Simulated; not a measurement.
# C2F6Cl6Si2, a composed functional: a self-consistent calculation at fixed positions

Program: an electronic-structure code (development build), plane waves with its own PAW datasets. The cell is a crystal's, with a point defect. It was generated, and needn't be a real material.

## Input

Lengths are in Å, energies in eV and positions fractional. Keys for the starting density, mixing and convergence are left out.

```yaml
crystal:
  lattice:
    - [5.983019, 4.837098, -0.189206]
    - [5.870234, -4.697136, -0.007359]
    - [0.405812, 0.124098, -6.260842]
  atoms:
    - { symbol: C, position: [0.354147, 0.350967, 0.254853] }
    - { symbol: F, position: [0.636223, 0.642218, 0.767743] }
    - { symbol: Cl, position: [0.273517, 0.959338, 0.196266] }
    - { symbol: Cl, position: [0.044496, 0.694634, 0.801666] }
    - { symbol: Cl, position: [0.700931, 0.019995, 0.804797] }
    - { symbol: Cl, position: [0.966413, 0.286554, 0.197625] }
    - { symbol: F, position: [0.364101, 0.391389, 0.025568] }
    - { symbol: F, position: [0.628873, 0.607357, 0.995521] }
    - { symbol: Cl, position: [0.17285, 0.181331, 0.661321] }
    - { symbol: Cl, position: [0.835711, 0.830785, 0.352419] }
    - { symbol: Si, position: [0.199396, 0.196267, 0.323409] }
    - { symbol: Si, position: [0.817591, 0.818951, 0.665529] }
    - { symbol: F, position: [0.509931, 0.294068, 0.311521] }
    - { symbol: C, position: [0.699802, 0.484957, 0.702639] }
    - { symbol: F, position: [0.468485, 0.72624, 0.688316] }
    - { symbol: F, position: [0.284963, 0.509393, 0.337412] }
kpoints:
  mp_grid: { grid: [3, 3, 3], shift: [0.5, 0.0, 0.5] }
magnetization:
  spin_polarized: false
scf:
  occupations: { method: fermi_dirac, width: 0.0159 }
  lower_state_search: "off"
hamiltonian:
  pseudopotentials: { kind: paw }
  xc: { exchange: { b88: 0.57, pbe: 0.43 }, correlation: lda }
basis:
  ecutwfc: 420
```

## Result

- Free energy: -13312.8240 eV per cell, -832.0515 eV per atom (its zero depends on the PAW datasets)
- Energy extrapolated to zero smearing: -13312.8240 eV per cell
- Valence electrons: 100
- k-points at the start of the run: 14
- Spin: not polarised

Electrons near each atom are the smooth valence density's integral over a sphere (radii in Å: C 1.06, F 0.96, Cl 1.28, Si 1.40). The spheres may overlap, only waves up to 11 Å⁻¹ are summed, and the values aren't ionic charges.

| Atom | Electrons |
|---|---|
| C 1 | 5.84 |
| F 2 | 7.31 |
| Cl 3 | 6.39 |
| Cl 4 | 6.26 |
| Cl 5 | 6.46 |
| Cl 6 | 6.35 |
| F 7 | 6.77 |
| F 8 | 6.83 |
| Cl 9 | 6.27 |
| Cl 10 | 6.33 |
| Si 11 | 4.70 |
| Si 12 | 4.70 |
| F 13 | 6.96 |
| C 14 | 4.32 |
| F 15 | 6.82 |
| F 16 | 6.92 |

Long-wave Fourier components of the smooth valence density, as the integral over the cell of the density times exp(-iG·r), in electrons:

| h k l | d, Å | Re | Im |
|---|---|---|---|
| 1 0 0 | 7.493 | -13.9 | -3.14 |
| 0 1 0 | 7.342 | -13.4 | 2.80 |
| 0 0 1 | 6.250 | 2.73 | 0.04 |
| 1 1 0 | 5.907 | -4.78 | 0.26 |
| 1 0 1 | 5.002 | -22.2 | 0.64 |
| 0 1 1 | 4.809 | -28.3 | 1.55 |
| 1 -1 0 | 4.764 | 29.5 | 4.33 |
| 0 1 -1 | 4.710 | 15.9 | -0.95 |
| 1 0 -1 | 4.619 | 12.9 | 4.78 |
| 1 1 1 | 4.477 | 15.7 | -6.23 |
| 1 1 -1 | 4.130 | -12.0 | -1.56 |
| 1 -1 1 | 3.860 | -2.16 | -2.31 |
| 2 0 0 | 3.746 | -5.68 | -1.93 |
| 1 -1 -1 | 3.721 | 6.49 | -1.86 |

This state isn't known to be the ground state.
